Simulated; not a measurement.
# Pb2CoTeO6, PBE: a self-consistent calculation at fixed positions

Program: an electronic-structure code (development build), plane waves with its own PAW datasets. The cell is strained, with displaced atoms. It was generated, and needn't be a real material.

## Input

Lengths are in Å, energies in eV and positions fractional. Keys for the starting density, mixing and convergence are left out.

```yaml
crystal:
  lattice:
    - [-2.798486, 3.01401, 4.364594]
    - [2.785266, -2.849386, 4.238801]
    - [2.743224, 2.794124, -4.248152]
  atoms:
    - { symbol: Pb, position: [0.275348, 0.774064, 0.543132] }
    - { symbol: Pb, position: [0.732856, 0.250787, 0.469617] }
    - { symbol: Co, position: [0.018844, 0.006478, 0.031284] }
    - { symbol: Te, position: [0.492699, 0.483765, 0.000814] }
    - { symbol: O, position: [0.258838, 0.280315, 0.533181] }
    - { symbol: O, position: [0.249164, 0.737148, 0.010455] }
    - { symbol: O, position: [0.751693, 0.721569, 0.479288] }
    - { symbol: O, position: [0.742567, 0.270715, 0.999977] }
    - { symbol: O, position: [0.258413, 0.266276, 0.994034] }
    - { symbol: O, position: [0.762872, 0.741549, 0.029329] }
kpoints:
  mp_grid: { grid: [4, 4, 5], shift: [0.5, 0.0, 0.5] }
magnetization:
  spin_polarized: false
scf:
  occupations: { method: fermi_dirac }
  lower_state_search: "off"
hamiltonian:
  pseudopotentials: { kind: paw }
  xc: pbe
basis:
  ecutwfc: 420
```

## Result

- Free energy: -39316.1944 eV per cell, -3931.6194 eV per atom (its zero depends on the PAW datasets)
- Energy extrapolated to zero smearing: -39316.1033 eV per cell
- Valence electrons: 97
- k-points at the start of the run: 40
- Spin: not polarised

Electrons near each atom are the smooth valence density's integral over a sphere (radii in Å: Pb 1.40, Co 1.39, Te 1.40, O 0.95). The spheres may overlap, only waves up to 11 Å⁻¹ are summed, and the values aren't ionic charges.

| Atom | Electrons |
|---|---|
| Pb 1 | 11.71 |
| Pb 2 | 11.71 |
| Co 3 | 16.35 |
| Te 4 | 15.25 |
| O 5 | 5.74 |
| O 6 | 5.64 |
| O 7 | 5.68 |
| O 8 | 5.70 |
| O 9 | 5.67 |
| O 10 | 5.55 |

Long-wave Fourier components of the smooth valence density, as its integral over the cell times exp(-iG·r), in electrons:

| h k l | d, Å | Re | Im |
|---|---|---|---|
| 1 0 0 | 4.900 | -0.78 | -2.18 |
| 0 1 -1 | 4.726 | 2.28 | 0.77 |
| 1 0 -1 | 4.655 | -1.98 | 0.49 |
| 0 1 0 | 4.644 | 0.13 | -1.82 |
| 1 1 -1 | 4.299 | 16.8 | 4.11 |
| 1 -1 0 | 4.042 | 16.6 | -3.94 |
| 0 0 1 | 3.965 | 16.9 | -2.75 |
| 2 0 -1 | 2.989 | 27.3 | -0.24 |
| 1 1 0 | 2.951 | 26.6 | -0.93 |
| 0 2 -1 | 2.903 | 26.7 | 1.81 |
| 1 -1 1 | 2.902 | 25.4 | -4.29 |
| 1 1 -2 | 2.879 | 25.9 | 3.70 |
| 1 -1 -1 | 2.764 | 25.7 | 1.68 |
| 2 1 -1 | 2.611 | 6.56 | -2.70 |

This state isn't known to be the ground state.
